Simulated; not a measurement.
# As4Ga2Zn2, r2SCAN0: a self-consistent calculation at fixed positions

Program: an electronic-structure code (development build), plane waves with its own PAW datasets. The cell is a known structure type with other elements put in, then strained and with its atoms displaced. It was generated, and needn't be a real material.

## Input

Lengths are in Å, energies in eV and positions fractional. Keys for the starting density, mixing and convergence are left out.

```yaml
crystal:
  lattice:
    - [-0.076115, 5.993518, -0.070248]
    - [5.878814, -0.076115, 0.020581]
    - [2.881113, 3.027773, -5.619205]
  atoms:
    - { symbol: As, position: [0.411605, 0.401682, 0.745979] }
    - { symbol: As, position: [0.589915, 0.159226, 0.275797] }
    - { symbol: As, position: [0.88659, 0.82117, 0.766334] }
    - { symbol: As, position: [0.118746, 0.624197, 0.27909] }
    - { symbol: Ga, position: [0.490432, 0.542696, 0.996885] }
    - { symbol: Ga, position: [0.251243, 0.776105, 0.498546] }
    - { symbol: Zn, position: [0.012155, 0.984062, 0.00512] }
    - { symbol: Zn, position: [0.720042, 0.276637, 0.4797] }
kpoints:
  mp_grid: { grid: [2, 2, 2], shift: [0, 0, 0] }
magnetization:
  spin_polarized: false
scf:
  occupations: { method: fermi_dirac, width: 0.1217 }
hamiltonian:
  pseudopotentials: { kind: paw }
  xc: r2scan0
basis:
  ecutwfc: 500
```

## Result

The hybrid ran on the mesh above. Its free energy and density were then corrected to a 4×4×3 mesh, by adding the change that an r2SCAN run showed between the two meshes.

- Free energy: -33681.4521 eV per cell, -4210.1815 eV per atom (its zero depends on the PAW datasets)
- Valence electrons: 110
- k-points at the start of the run: 8
- Spin: not polarised

Electrons near each atom are the smooth valence density's integral over a sphere (radii in Å: As 1.40, Ga 1.40, Zn 1.40). The spheres may overlap, only waves up to 11 Å⁻¹ are summed, and the values aren't ionic charges.

| Atom | Electrons |
|---|---|
| As 1 | 14.03 |
| As 2 | 14.15 |
| As 3 | 14.18 |
| As 4 | 14.13 |
| Ga 5 | 12.18 |
| Ga 6 | 12.18 |
| Zn 7 | 11.01 |
| Zn 8 | 11.42 |

Long-wave Fourier components of the smooth valence density, as its integral over the cell times exp(-iG·r), in electrons:

| h k l | d, Å | Re | Im |
|---|---|---|---|
| 0 0 1 | 5.593 | -3.41 | -1.26 |
| 1 0 1 | 5.335 | 0.33 | 1.01 |
| 1 0 0 | 5.229 | -5.47 | -2.67 |
| 0 1 0 | 5.217 | -7.52 | 7.15 |
| 0 1 1 | 5.189 | -6.28 | 1.43 |
| 1 -1 0 | 4.250 | 0.12 | -14.5 |
| 1 1 1 | 4.143 | 0.82 | -2.89 |
| 1 -1 1 | 3.420 | 39.8 | 48.9 |
| 1 -1 -1 | 3.349 | 40.2 | -35.4 |
| 1 1 2 | 3.348 | 26.5 | -42.2 |
| 1 1 0 | 3.310 | 37.2 | 38.4 |
| 1 0 2 | 3.200 | -3.03 | -1.53 |
| 0 1 -1 | 3.158 | 6.47 | 6.43 |
| 0 1 2 | 3.139 | 5.32 | 1.79 |

This state isn't known to be the ground state.
